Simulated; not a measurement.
# Na4Hg4, r2SCAN: a self-consistent calculation at fixed positions

Program: an electronic-structure code (development build), plane waves with its own PAW datasets. The cell matches entry 2310235 of the Crystallography Open Database, at 1.024 times its volume per atom.

## Input

Lengths are in Å, energies in eV and positions fractional. Keys for the starting density, mixing and convergence are left out.

```yaml
crystal:
  lattice:
    - [3.623603, 5.437924, 0.0]
    - [3.623603, -5.437924, 0.0]
    - [0.0, 0.0, -5.251453]
  atoms:
    - { symbol: Na, position: [0.368, 0.632, 0.75] }
    - { symbol: Na, position: [0.632, 0.368, 0.25] }
    - { symbol: Hg, position: [0.3, 0.124, 0.75] }
    - { symbol: Hg, position: [0.7, 0.876, 0.25] }
    - { symbol: Hg, position: [0.124, 0.3, 0.25] }
    - { symbol: Hg, position: [0.876, 0.7, 0.75] }
    - { symbol: Na, position: [0.814, 0.186, 0.75] }
    - { symbol: Na, position: [0.186, 0.814, 0.25] }
kpoints:
  mp_grid: { grid: [3, 3, 4], shift: [0.5, 0.5, 0.0] }
magnetization:
  spin_polarized: false
scf:
  occupations: { method: fermi_dirac }
  lower_state_search: "off"
hamiltonian:
  pseudopotentials: { kind: paw }
  xc: r2scan
basis:
  ecutwfc: 500
```

## Result

- Free energy: -61267.8475 eV per cell, -7658.4809 eV per atom (its zero depends on the PAW datasets)
- Energy extrapolated to zero smearing: -61267.8008 eV per cell
- Valence electrons: 116
- k-points at the start of the run: 12
- Spin: not polarised

Electrons near each atom are the smooth valence density's integral over a sphere (radii in Å: Na 1.40, Hg 1.40). The spheres may overlap, only waves up to 11 Å⁻¹ are summed, and the values aren't ionic charges.

| Atom | Electrons |
|---|---|
| Na 1 | 8.25 |
| Na 2 | 8.25 |
| Hg 3 | 18.57 |
| Hg 4 | 18.57 |
| Hg 5 | 18.57 |
| Hg 6 | 18.57 |
| Na 7 | 8.27 |
| Na 8 | 8.27 |

Long-wave Fourier components of the smooth valence density, as its integral over the cell times exp(-iG·r), in electrons:

| h k l | d, Å | Re | Im |
|---|---|---|---|
| 0 1 0 | 6.031 | 9.57 | 0.00 |
| 1 0 0 | 6.031 | 9.57 | 0.00 |
| 1 -1 0 | 5.438 | 18.4 | 0.00 |
| 0 1 1 | 3.960 | -4.83 | 0.00 |
| 0 1 -1 | 3.960 | 4.83 | 0.00 |
| 1 0 1 | 3.960 | 4.83 | 0.00 |
| 1 0 -1 | 3.960 | -4.83 | 0.00 |
| 1 -1 1 | 3.777 | 27.9 | 0.00 |
| 1 -1 -1 | 3.777 | -27.9 | 0.00 |
| 1 1 0 | 3.624 | -22.6 | 0.00 |
| 1 -2 0 | 3.242 | -3.12 | 0.00 |
| 2 -1 0 | 3.242 | -3.12 | 0.00 |
| 0 2 0 | 3.015 | -30.3 | 0.00 |
| 2 0 0 | 3.015 | -30.3 | 0.00 |

This state isn't known to be the ground state.
